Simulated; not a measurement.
# Th2Te2O2, r2SCANh: a self-consistent calculation at fixed positions

Program: an electronic-structure code (development build), plane waves with its own PAW datasets. The cell is strained, with displaced atoms. It was generated, and needn't be a real material.

## Input

Lengths are in Å, energies in eV and positions fractional. Keys for the starting density, mixing and convergence are left out.

```yaml
crystal:
  lattice:
    - [4.033382, -0.213795, 0.000175]
    - [-0.213795, 4.244815, 0.036148]
    - [0.000319, 0.066101, 7.461108]
  atoms:
    - { symbol: Th, position: [0.202885, 0.245473, 0.173023] }
    - { symbol: Th, position: [0.727322, 0.69989, 0.83823] }
    - { symbol: Te, position: [0.231289, 0.260141, 0.635486] }
    - { symbol: Te, position: [0.689804, 0.739576, 0.375335] }
    - { symbol: O, position: [0.725395, 0.201181, 0.00785] }
    - { symbol: O, position: [0.267384, 0.762282, 0.988613] }
kpoints:
  mp_grid: { grid: [3, 3, 2], shift: [0, 0, 0] }
magnetization:
  spin_polarized: false
scf:
  occupations: { method: fermi_dirac }
hamiltonian:
  pseudopotentials: { kind: paw }
  xc: r2scanh
basis:
  ecutwfc: 500
```

## Result

The hybrid ran on the mesh above. Its free energy and density were then corrected to a 5×4×3 mesh, by adding the change that an r2SCAN run showed between the two meshes.

- Free energy: -41623.9871 eV per cell, -6937.3312 eV per atom (its zero depends on the PAW datasets)
- Valence electrons: 68
- k-points at the start of the run: 10
- Spin: not polarised

Electrons near each atom are the smooth valence density's integral over a sphere (radii in Å: Th 1.40, Te 1.40, O 0.95). The spheres may overlap, only waves up to 11 Å⁻¹ are summed, and the values aren't ionic charges.

| Atom | Electrons |
|---|---|
| Th 1 | 8.49 |
| Th 2 | 8.56 |
| Te 3 | 14.33 |
| Te 4 | 14.30 |
| O 5 | 5.78 |
| O 6 | 5.79 |

Long-wave Fourier components of the smooth valence density, as its integral over the cell times exp(-iG·r), in electrons:

| h k l | d, Å | Re | Im |
|---|---|---|---|
| 0 0 1 | 7.460 | 1.17 | 0.49 |
| 0 1 0 | 4.227 | -1.35 | -0.07 |
| 1 0 0 | 4.018 | -3.40 | -0.56 |
| 0 0 2 | 3.730 | 2.87 | 0.73 |
| 0 1 1 | 3.705 | 8.53 | -1.78 |
| 0 1 -1 | 3.651 | -4.41 | 1.51 |
| 1 0 1 | 3.539 | 8.17 | 2.19 |
| 1 0 -1 | 3.535 | -6.23 | -1.52 |
| 1 -1 0 | 3.075 | 17.3 | 5.94 |
| 1 -1 -1 | 2.854 | -19.4 | -2.56 |
| 1 -1 1 | 2.831 | -15.2 | -1.61 |
| 0 1 2 | 2.821 | -22.2 | 0.74 |
| 0 1 -2 | 2.773 | 26.0 | 2.88 |
| 1 1 0 | 2.773 | -14.4 | -5.53 |

This state isn't known to be the ground state.
